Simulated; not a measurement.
# Dy2Pd6, PBE: a self-consistent calculation at fixed positions

Program: an electronic-structure code (development build), plane waves with its own PAW datasets. The cell is a known structure type with other elements put in, then strained and with its atoms displaced. It was generated, and needn't be a real material.

## Input

Lengths are in Å, energies in eV and positions fractional. Keys for the starting density, mixing and convergence are left out.

```yaml
crystal:
  lattice:
    - [5.72703, 0.006746, -0.034506]
    - [0.005528, 4.800092, 0.014939]
    - [-0.028963, 0.015301, 4.89253]
  atoms:
    - { symbol: Dy, position: [0.990113, 0.008907, 0.623008] }
    - { symbol: Dy, position: [0.475377, 0.496295, 0.328791] }
    - { symbol: Pd, position: [0.232495, 0.025069, 0.140802] }
    - { symbol: Pd, position: [0.73901, 0.009535, 0.176989] }
    - { symbol: Pd, position: [0.74824, 0.528256, 0.814017] }
    - { symbol: Pd, position: [0.237538, 0.514021, 0.85874] }
    - { symbol: Pd, position: [0.990606, 0.452683, 0.299466] }
    - { symbol: Pd, position: [0.483082, 0.968595, 0.714482] }
kpoints:
  mp_grid: { grid: [3, 4, 4], shift: [0.0, 0.5, 0.5] }
magnetization:
  spin_polarized: false
scf:
  occupations: { method: fermi_dirac }
  lower_state_search: "off"
hamiltonian:
  pseudopotentials: { kind: paw }
  xc: pbe
basis:
  ecutwfc: 420
```

## Result

- Free energy: -63044.7209 eV per cell, -7880.5901 eV per atom (its zero depends on the PAW datasets)
- Energy extrapolated to zero smearing: -63043.8882 eV per cell
- Valence electrons: 148
- k-points at the start of the run: 24
- Spin: not polarised

Electrons near each atom are the smooth valence density's integral over a sphere (radii in Å: Dy 1.40, Pd 1.40). The spheres may overlap, only waves up to 11 Å⁻¹ are summed, and the values aren't ionic charges.

| Atom | Electrons |
|---|---|
| Dy 1 | 18.16 |
| Dy 2 | 18.09 |
| Pd 3 | 17.49 |
| Pd 4 | 17.42 |
| Pd 5 | 17.36 |
| Pd 6 | 17.44 |
| Pd 7 | 17.50 |
| Pd 8 | 17.40 |

Long-wave Fourier components of the smooth valence density, as its integral over the cell times exp(-iG·r), in electrons:

| h k l | d, Å | Re | Im |
|---|---|---|---|
| 1 0 0 | 5.727 | 1.95 | -2.22 |
| 0 0 1 | 4.892 | 4.32 | -2.23 |
| 0 1 0 | 4.800 | 0.43 | -2.03 |
| 1 0 -1 | 3.742 | -2.84 | -2.48 |
| 1 0 1 | 3.698 | -4.30 | -8.02 |
| 1 1 0 | 3.683 | 0.43 | -5.84 |
| 1 -1 0 | 3.674 | 4.37 | 8.38 |
| 0 1 1 | 3.437 | -12.7 | 4.17 |
| 0 1 -1 | 3.416 | 9.29 | -1.59 |
| 1 -1 -1 | 2.956 | -13.2 | 1.12 |
| 1 1 -1 | 2.946 | -14.5 | 5.26 |
| 1 1 1 | 2.938 | -5.70 | -2.12 |
| 1 -1 1 | 2.921 | -2.62 | -5.42 |
| 2 0 0 | 2.863 | 1.56 | 2.96 |

This state isn't known to be the ground state.
